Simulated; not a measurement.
# O6Sr2CuTe, r2SCAN: a self-consistent calculation at fixed positions

Program: an electronic-structure code (development build), plane waves with its own PAW datasets. The cell is strained, with displaced atoms. It was generated, and needn't be a real material.

## Input

Lengths are in Å, energies in eV and positions fractional. Keys for the starting density, mixing and convergence are left out.

```yaml
crystal:
  lattice:
    - [-0.006511, 5.578636, -0.140806]
    - [5.528483, -0.006511, -0.02784]
    - [2.782686, 2.895818, -4.334496]
  atoms:
    - { symbol: O, position: [0.233382, 0.272906, 0.005953] }
    - { symbol: O, position: [0.282617, 0.755484, 0.044421] }
    - { symbol: O, position: [0.770638, 0.682391, 0.048105] }
    - { symbol: O, position: [0.713887, 0.216895, 0.963689] }
    - { symbol: O, position: [0.270399, 0.290763, 0.400543] }
    - { symbol: O, position: [0.699776, 0.700428, 0.541819] }
    - { symbol: Sr, position: [0.712015, 0.243329, 0.518678] }
    - { symbol: Sr, position: [0.247704, 0.782916, 0.514274] }
    - { symbol: Cu, position: [0.02149, 0.965131, 0.034461] }
    - { symbol: Te, position: [0.513441, 0.507962, 0.018837] }
kpoints:
  mp_grid: { grid: [4, 4, 4], shift: [0.0, 0.0, 0.0] }
magnetization:
  spin_polarized: false
scf:
  occupations: { method: fermi_dirac }
  lower_state_search: "off"
hamiltonian:
  pseudopotentials: { kind: paw }
  xc: r2scan
basis:
  ecutwfc: 500
```

## Result

- Free energy: -24148.9445 eV per cell, -2414.8944 eV per atom (its zero depends on the PAW datasets)
- Energy extrapolated to zero smearing: -24148.8845 eV per cell
- Valence electrons: 91
- k-points at the start of the run: 36
- Spin: not polarised

Electrons near each atom are the smooth valence density's integral over a sphere (radii in Å: O 0.95, Sr 1.40, Cu 1.40, Te 1.40). The spheres may overlap, only waves up to 11 Å⁻¹ are summed, and the values aren't ionic charges.

| Atom | Electrons |
|---|---|
| O 1 | 5.69 |
| O 2 | 5.84 |
| O 3 | 5.83 |
| O 4 | 5.68 |
| O 5 | 6.04 |
| O 6 | 5.67 |
| Sr 7 | 8.03 |
| Sr 8 | 8.00 |
| Cu 9 | 18.82 |
| Te 10 | 15.92 |

Long-wave Fourier components of the smooth valence density, as the integral over the cell of the density times exp(-iG·r), in electrons:

| h k l | d, Å | Re | Im |
|---|---|---|---|
| 1 0 1 | 4.772 | 0.49 | -4.41 |
| 0 1 1 | 4.655 | 3.96 | 2.15 |
| 0 1 0 | 4.612 | 1.14 | 3.54 |
| 1 0 0 | 4.554 | -0.40 | -1.71 |
| 0 0 1 | 4.246 | 25.8 | -7.28 |
| 1 -1 0 | 3.930 | 23.5 | -8.39 |
| 1 1 1 | 3.920 | 22.8 | -0.02 |
| 1 1 2 | 2.944 | 20.3 | -11.4 |
| 1 -1 1 | 2.926 | 21.1 | -11.7 |
| 1 -1 -1 | 2.844 | 22.5 | 2.99 |
| 1 1 0 | 2.820 | 22.9 | -0.89 |
| 2 0 1 | 2.787 | 22.3 | -3.04 |
| 0 2 1 | 2.764 | 22.9 | -0.97 |
| 1 0 2 | 2.577 | 5.16 | -3.22 |

This state isn't known to be the ground state.
